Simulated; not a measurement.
# CdF2, RPBE: a self-consistent calculation at fixed positions

Program: an electronic-structure code (development build), plane waves with its own PAW datasets. The cell is disordered. It was generated, and needn't be a real material.

## Input

Lengths are in Å, energies in eV and positions fractional. Keys for the starting density, mixing and convergence are left out.

```yaml
crystal:
  lattice:
    - [3.231636, -0.538837, -0.387096]
    - [0.31294, 3.4641, 0.140429]
    - [0.691446, 0.312347, 3.405663]
  atoms:
    - { symbol: Cd, position: [0.352198, 0.614716, 0.923905] }
    - { symbol: F, position: [0.121617, 0.028489, 0.37896] }
    - { symbol: F, position: [0.79724, 0.409694, 0.429408] }
kpoints:
  mp_grid: { grid: [6, 5, 5], shift: [0.0, 0.0, 0.0] }
magnetization:
  spin_polarized: false
scf:
  occupations: { method: fermi_dirac, width: 0.0128 }
  lower_state_search: "off"
hamiltonian:
  pseudopotentials: { kind: paw }
  xc: rpbe
basis:
  ecutwfc: 420
```

## Result

- Free energy: -9881.2982 eV per cell, -3293.7661 eV per atom (its zero depends on the PAW datasets)
- Energy extrapolated to zero smearing: -9881.2980 eV per cell
- Valence electrons: 34
- k-points at the start of the run: 76
- Spin: not polarised

Electrons near each atom are the smooth valence density's integral over a sphere (radii in Å: Cd 1.40, F 0.96). The spheres may overlap, only waves up to 11 Å⁻¹ are summed, and the values aren't ionic charges.

| Atom | Electrons |
|---|---|
| Cd 1 | 18.41 |
| F 2 | 6.68 |
| F 3 | 6.68 |

Long-wave Fourier components of the smooth valence density, as its integral over the cell times exp(-iG·r), in electrons:

| h k l | d, Å | Re | Im |
|---|---|---|---|
| 0 0 1 | 3.441 | 3.31 | 0.09 |
| 0 1 0 | 3.430 | -10.1 | 5.46 |
| 1 0 0 | 3.279 | -2.74 | -9.84 |
| 0 1 1 | 2.638 | -13.4 | 4.41 |
| 1 -1 0 | 2.484 | -0.56 | 5.71 |
| 1 0 1 | 2.471 | -6.00 | -16.2 |
| 1 0 -1 | 2.287 | -13.0 | -3.57 |
| 1 1 0 | 2.270 | 14.4 | -5.77 |
| 0 1 -1 | 2.263 | -2.11 | 14.2 |
| 1 -1 -1 | 2.065 | 6.89 | 14.1 |
| 1 1 1 | 2.046 | 0.84 | 9.90 |
| 1 -1 1 | 1.967 | -7.12 | 10.7 |
| 1 1 -1 | 1.773 | 8.72 | 4.57 |
| 0 0 2 | 1.721 | 6.60 | 12.0 |

This state isn't known to be the ground state.
